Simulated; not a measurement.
# Os2Se2, r2SCAN +U: a self-consistent calculation at fixed positions

Program: an electronic-structure code (development build), plane waves with its own PAW datasets. The cell is a known structure type with other elements put in, then strained and with its atoms displaced. It was generated, and needn't be a real material.

## Input

Lengths are in Å, energies in eV and positions fractional. Keys for the starting density, mixing and convergence are left out.

```yaml
crystal:
  lattice:
    - [3.624322, -0.013043, 0.013911]
    - [-0.013043, 3.63145, 0.006765]
    - [0.024727, 0.012024, 6.441894]
  atoms:
    - { symbol: Os, position: [0.003408, 0.453107, 0.180507] }
    - { symbol: Os, position: [0.514965, 0.997571, 0.813568] }
    - { symbol: Se, position: [0.004179, 0.483242, 0.659666] }
    - { symbol: Se, position: [0.458341, 0.858905, 0.268574] }
kpoints:
  mp_grid: { grid: [5, 5, 3], shift: [0.5, 0.0, 0.5] }
magnetization:
  spin_polarized: false
scf:
  occupations: { method: fermi_dirac }
  lower_state_search: "off"
hamiltonian:
  pseudopotentials: { kind: paw }
  xc: r2scan
  hubbard:
    projectors: all-electron-ortho-atomic
    sites: [{ species: Os, l: d, u_eff: 1.72 }]
basis:
  ecutwfc: 500
```

## Result

- Free energy: -33742.7857 eV per cell, -8435.6964 eV per atom (its zero depends on the PAW datasets)
- Energy extrapolated to zero smearing: -33742.7146 eV per cell
- Valence electrons: 64
- k-points at the start of the run: 38
- Spin: not polarised

Electrons near each atom are the smooth valence density's integral over a sphere (radii in Å: Os 1.40, Se 1.40). The spheres may overlap, only waves up to 11 Å⁻¹ are summed, and the values aren't ionic charges.

| Atom | Electrons |
|---|---|
| Os 1 | 14.71 |
| Os 2 | 14.40 |
| Se 3 | 14.87 |
| Se 4 | 15.21 |

Eigenvalues of the Hubbard occupation matrices (for one spin):

- Os 1 5d: 0.49 0.63 0.77 0.79 0.91
- Os 2 5d: 0.44 0.69 0.71 0.77 0.94

Long-wave Fourier components of the smooth valence density, as its integral over the cell times exp(-iG·r), in electrons:

| h k l | d, Å | Re | Im |
|---|---|---|---|
| 0 0 1 | 6.442 | 1.87 | -1.96 |
| 0 1 0 | 3.631 | -3.94 | 5.14 |
| 1 0 0 | 3.624 | 0.47 | -2.67 |
| 0 0 2 | 3.221 | -28.8 | -8.13 |
| 1 0 1 | 3.169 | -8.09 | 3.38 |
| 0 1 1 | 3.168 | 12.0 | -0.65 |
| 0 1 -1 | 3.158 | -2.08 | -2.24 |
| 1 0 -1 | 3.148 | -0.68 | -1.93 |
| 1 -1 0 | 2.575 | -32.2 | 10.1 |
| 1 1 0 | 2.556 | -28.3 | -10.9 |
| 1 0 2 | 2.417 | 4.82 | -18.7 |
| 0 1 2 | 2.414 | -6.36 | 14.4 |
| 0 1 -2 | 2.405 | 1.73 | -25.1 |
| 1 0 -2 | 2.398 | 5.38 | 22.7 |

This state isn't known to be the ground state.
